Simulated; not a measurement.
# F7K3Au2, a composed functional: a self-consistent calculation at fixed positions

Program: an electronic-structure code (development build), plane waves with its own PAW datasets. The cell is a slab in vacuum. It was generated, and needn't be a real material.

## Input

Lengths are in Å, energies in eV and positions fractional. Keys for the starting density, mixing and convergence are left out.

```yaml
crystal:
  lattice:
    - [4.243957, 0.0, 0.0]
    - [2.163422, 10.761719, 0.0]
    - [0.0, 0.0, 20.76159506]
  atoms:
    - { symbol: F, position: [0.171808, 0.669433, 0.51217833] }
    - { symbol: F, position: [0.750556, 0.392219, 0.44057832] }
    - { symbol: K, position: [0.352146, 0.408382, 0.54675671] }
    - { symbol: K, position: [0.700043, 0.608568, 0.40940978] }
    - { symbol: K, position: [0.414739, 0.084957, 0.57017186] }
    - { symbol: F, position: [0.613136, 0.874667, 0.49608066] }
    - { symbol: F, position: [0.031881, 0.888715, 0.59059022] }
    - { symbol: F, position: [0.44761, 0.226416, 0.44511028] }
    - { symbol: F, position: [0.871759, 0.265981, 0.56129802] }
    - { symbol: F, position: [0.045715, 0.002315, 0.46212159] }
    - { symbol: Au, position: [0.080648, 0.833802, 0.50426161] }
    - { symbol: Au, position: [0.903299, 0.19582, 0.45817215] }
kpoints:
  mp_grid: { grid: [4, 2, 1], shift: [0.5, 0.0, 0.0] }
magnetization:
  spin_polarized: false
scf:
  occupations: { method: methfessel_paxton, width: 0.0284 }
  lower_state_search: "off"
hamiltonian:
  pseudopotentials: { kind: paw }
  xc: { exchange: r2scan, correlation: pbe }
efield:
  axis: 3
  dipole_correction: true
basis:
  ecutwfc: 500
```

## Result

- Free energy: -36616.3308 eV per cell, -3051.3609 eV per atom (its zero depends on the PAW datasets)
- Energy extrapolated to zero smearing: -36616.3291 eV per cell
- Valence electrons: 114
- k-points at the start of the run: 4
- Spin: not polarised

Electrons near each atom are the smooth valence density's integral over a sphere (radii in Å: F 0.96, K 1.40, Au 1.40). The spheres may overlap, only waves up to 11 Å⁻¹ are summed, and the values aren't ionic charges.

| Atom | Electrons |
|---|---|
| F 1 | 6.88 |
| F 2 | 6.73 |
| K 3 | 7.83 |
| K 4 | 7.81 |
| K 5 | 7.81 |
| F 6 | 6.75 |
| F 7 | 6.81 |
| F 8 | 6.76 |
| F 9 | 6.74 |
| F 10 | 6.76 |
| Au 11 | 18.64 |
| Au 12 | 17.91 |

Long-wave Fourier components of the smooth valence density, as its integral over the cell times exp(-iG·r), in electrons:

| h k l | d, Å | Re | Im |
|---|---|---|---|
| 0 0 1 | 20.762 | -107 | -2.56 |
| 0 1 0 | 10.762 | 17.8 | -7.87 |
| 0 0 2 | 10.381 | 87.9 | 5.06 |
| 0 1 1 | 9.554 | -20.6 | 12.2 |
| 0 1 -1 | 9.554 | -14.1 | 1.63 |
| 0 1 2 | 7.471 | 22.5 | -12.1 |
| 0 1 -2 | 7.471 | 9.57 | 3.99 |
| 0 0 3 | 6.920 | -61.7 | -7.42 |
| 0 1 3 | 5.821 | -23.5 | 5.76 |
| 0 1 -3 | 5.821 | -4.64 | -7.63 |
| 0 2 0 | 5.381 | -20.0 | 10.7 |
| 0 2 1 | 5.209 | 12.0 | -8.48 |
| 0 2 -1 | 5.209 | 27.3 | -13.2 |
| 0 0 4 | 5.190 | 34.5 | 9.53 |

This state isn't known to be the ground state.
